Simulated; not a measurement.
# B4Se2Fe10, a composed functional: a self-consistent calculation at fixed positions

Program: an electronic-structure code (development build), plane waves with its own PAW datasets. The cell is a known structure type with other elements put in, at an estimated volume. It was generated, and needn't be a real material.

## Input

Lengths are in Å, energies in eV and positions fractional. Keys for the starting density, mixing and convergence are left out.

```yaml
crystal:
  lattice:
    - [0.0, 5.690829, 0.0]
    - [5.690829, 0.0, 0.0]
    - [2.845415, 2.845415, -5.362792]
  atoms:
    - { symbol: B, position: [0.875, 0.375, 0.0] }
    - { symbol: B, position: [0.375, 0.125, 0.0] }
    - { symbol: B, position: [0.125, 0.625, 0.0] }
    - { symbol: B, position: [0.625, 0.875, 0.0] }
    - { symbol: Se, position: [0.25, 0.25, 0.5] }
    - { symbol: Se, position: [0.75, 0.75, 0.5] }
    - { symbol: Fe, position: [0.0, 0.0, 0.0] }
    - { symbol: Fe, position: [0.5, 0.5, 0.0] }
    - { symbol: Fe, position: [0.809, 0.309, 0.72] }
    - { symbol: Fe, position: [0.309, 0.471, 0.72] }
    - { symbol: Fe, position: [0.471, 0.971, 0.72] }
    - { symbol: Fe, position: [0.971, 0.809, 0.72] }
    - { symbol: Fe, position: [0.691, 0.529, 0.28] }
    - { symbol: Fe, position: [0.191, 0.691, 0.28] }
    - { symbol: Fe, position: [0.029, 0.191, 0.28] }
    - { symbol: Fe, position: [0.529, 0.029, 0.28] }
kpoints:
  mp_grid: { grid: [4, 4, 4], shift: [0.0, 0.0, 0.5] }
magnetization:
  spin_polarized: false
scf:
  occupations: { method: fermi_dirac }
  lower_state_search: "off"
hamiltonian:
  pseudopotentials: { kind: paw }
  xc: { exchange: r2scan, correlation: pbe }
total_charge: -1
basis:
  ecutwfc: 500
```

## Result

- Free energy: -56409.8894 eV per cell, -3525.6181 eV per atom (its zero depends on the PAW datasets)
- Energy extrapolated to zero smearing: -56409.4845 eV per cell
- Valence electrons: 205
- k-points at the start of the run: 11
- Spin: not polarised

Electrons near each atom are the smooth valence density's integral over a sphere (radii in Å: B 1.15, Se 1.40, Fe 1.40). The spheres may overlap, only waves up to 11 Å⁻¹ are summed, and the values aren't ionic charges.

| Atom | Electrons |
|---|---|
| B 1 | 2.96 |
| B 2 | 2.96 |
| B 3 | 2.96 |
| B 4 | 2.96 |
| Se 5 | 15.70 |
| Se 6 | 15.70 |
| Fe 7 | 16.24 |
| Fe 8 | 16.24 |
| Fe 9 | 16.04 |
| Fe 10 | 16.04 |
| Fe 11 | 16.04 |
| Fe 12 | 16.04 |
| Fe 13 | 16.04 |
| Fe 14 | 16.04 |
| Fe 15 | 16.04 |
| Fe 16 | 16.04 |

Long-wave Fourier components of the smooth valence density, as its integral over the cell times exp(-iG·r), in electrons:

| h k l | d, Å | Re | Im |
|---|---|---|---|
| 0 0 1 | 5.363 | -11.1 | 0.00 |
| 1 -1 0 | 4.024 | 22.6 | 0.00 |
| 1 1 1 | 4.024 | 22.6 | 0.00 |
| 1 -1 1 | 3.219 | 2.57 | 0.00 |
| 1 -1 -1 | 3.219 | 2.57 | 0.00 |
| 1 1 0 | 3.219 | 2.57 | 0.00 |
| 1 1 2 | 3.219 | 2.57 | 0.00 |
| 0 2 1 | 2.845 | -3.67 | 0.00 |
| 2 0 1 | 2.845 | -3.67 | 0.00 |
| 0 0 2 | 2.681 | -33.9 | 0.00 |
| 0 2 2 | 2.514 | 9.24 | 0.00 |
| 2 0 2 | 2.514 | 9.24 | 0.00 |
| 0 2 0 | 2.514 | 9.24 | 0.00 |
| 2 0 0 | 2.514 | 9.24 | 0.00 |

This state isn't known to be the ground state.
